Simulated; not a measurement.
# CaTl, PBE: a self-consistent calculation at fixed positions

Program: an electronic-structure code (development build), plane waves with its own PAW datasets. The cell is a slab in vacuum. It was generated, and needn't be a real material.

## Input

Lengths are in Å, energies in eV and positions fractional. Keys for the starting density, mixing and convergence are left out.

```yaml
crystal:
  lattice:
    - [5.317537, 0.0, 0.0]
    - [0.039106, -3.753904, 0.0]
    - [0.0, 0.0, 17.04654701]
  atoms:
    - { symbol: Ca, position: [0.715517, 0.962457, 0.49863471] }
    - { symbol: Tl, position: [0.236362, 0.45577, 0.50136529] }
kpoints:
  mp_grid: { grid: [4, 5, 1], shift: [0.0, 0.0, 0.0] }
magnetization:
  spin_polarized: false
scf:
  occupations: { method: fermi_dirac, width: 0.0727 }
  lower_state_search: "off"
hamiltonian:
  pseudopotentials: { kind: paw }
  xc: pbe
efield:
  axis: 3
  dipole_correction: true
  amplitude: -0.239
basis:
  ecutwfc: 420
```

## Result

- Free energy: -13260.4352 eV per cell, -6630.2176 eV per atom (its zero depends on the PAW datasets)
- Energy extrapolated to zero smearing: -13260.4084 eV per cell
- Valence electrons: 23
- k-points at the start of the run: 11
- Spin: not polarised

Electrons near each atom are the smooth valence density's integral over a sphere (radii in Å: Ca 1.40, Tl 1.40). The spheres may overlap, only waves up to 11 Å⁻¹ are summed, and the values aren't ionic charges.

| Atom | Electrons |
|---|---|
| Ca 1 | 8.35 |
| Tl 2 | 11.29 |

Long-wave Fourier components of the smooth valence density, as its integral over the cell times exp(-iG·r), in electrons:

| h k l | d, Å | Re | Im |
|---|---|---|---|
| 0 0 1 | 17.047 | -22.4 | 0.07 |
| 0 0 2 | 8.523 | 20.9 | -0.10 |
| 0 0 3 | 5.682 | -18.9 | 0.10 |
| 1 0 0 | 5.317 | -0.76 | -2.87 |
| 1 0 1 | 5.076 | 0.90 | 2.79 |
| 1 0 -1 | 5.076 | 0.61 | 2.75 |
| 1 0 2 | 4.511 | -1.01 | -2.53 |
| 1 0 -2 | 4.511 | -0.47 | -2.45 |
| 0 0 4 | 4.262 | 16.6 | -0.08 |
| 1 0 3 | 3.882 | 1.09 | 2.14 |
| 1 0 -3 | 3.882 | 0.33 | 2.03 |
| 0 1 0 | 3.754 | -1.94 | -0.83 |
| 0 1 1 | 3.666 | 1.90 | 0.69 |
| 0 1 -1 | 3.666 | 1.83 | 0.93 |

This state isn't known to be the ground state.
